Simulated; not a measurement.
# Cl4Cr2, PBE: a self-consistent calculation at fixed positions

Program: an electronic-structure code (development build), plane waves with its own PAW datasets. The cell is a known structure type with other elements put in, then strained and with its atoms displaced. It was generated, and needn't be a real material.

## Input

Lengths are in Å, energies in eV and positions fractional. Keys for the starting density, mixing and convergence are left out.

```yaml
crystal:
  lattice:
    - [-0.010067, -0.022749, 5.336632]
    - [5.371042, -0.006751, -0.010179]
    - [2.684291, 4.919667, -2.694747]
  atoms:
    - { symbol: Cl, position: [0.08269, 0.1253, 0.215814] }
    - { symbol: Cl, position: [0.874569, 0.896978, 0.772484] }
    - { symbol: Cl, position: [0.387719, 0.317061, 0.791061] }
    - { symbol: Cl, position: [0.614674, 0.67261, 0.223878] }
    - { symbol: Cr, position: [0.265229, 0.003752, 0.996908] }
    - { symbol: Cr, position: [0.750682, 0.990749, 0.993757] }
kpoints:
  mp_grid: { grid: [4, 4, 4], shift: [0.0, 0.0, 0.5] }
magnetization:
  spin_polarized: false
scf:
  occupations: { method: methfessel_paxton, width: 0.1978 }
  lower_state_search: "off"
hamiltonian:
  pseudopotentials: { kind: paw }
  xc: pbe
basis:
  ecutwfc: 420
```

## Result

- Free energy: -11074.7328 eV per cell, -1845.7888 eV per atom (its zero depends on the PAW datasets)
- Energy extrapolated to zero smearing: -11074.7237 eV per cell
- Valence electrons: 56
- k-points at the start of the run: 32
- Spin: not polarised

Electrons near each atom are the smooth valence density's integral over a sphere (radii in Å: Cl 1.28, Cr 1.40). The spheres may overlap, only waves up to 11 Å⁻¹ are summed, and the values aren't ionic charges.

| Atom | Electrons |
|---|---|
| Cl 1 | 6.41 |
| Cl 2 | 6.52 |
| Cl 3 | 6.64 |
| Cl 4 | 6.54 |
| Cr 5 | 14.51 |
| Cr 6 | 14.71 |

Long-wave Fourier components of the smooth valence density, as the integral over the cell of the density times exp(-iG·r), in electrons:

| h k l | d, Å | Re | Im |
|---|---|---|---|
| 0 0 1 | 4.912 | 27.8 | 0.64 |
| 0 1 0 | 4.718 | 26.6 | -0.31 |
| 0 1 1 | 4.707 | 26.1 | 1.14 |
| 1 0 -1 | 4.706 | -1.48 | 0.51 |
| 1 0 0 | 4.672 | -0.73 | 1.21 |
| 1 -1 -1 | 3.793 | -0.63 | 0.19 |
| 1 1 0 | 3.778 | -2.39 | 0.10 |
| 1 -1 -2 | 3.008 | -13.4 | -1.25 |
| 1 1 -1 | 3.006 | 11.7 | 0.73 |
| 1 -1 0 | 2.996 | 13.0 | 1.13 |
| 1 1 1 | 2.983 | -15.1 | -0.48 |
| 1 0 -2 | 2.802 | -1.20 | 0.08 |
| 0 1 -1 | 2.799 | 16.7 | -1.26 |
| 0 1 2 | 2.793 | 16.8 | 1.09 |

This state isn't known to be the ground state. Spin polarisation was switched off, and a magnetic state may lie much lower.
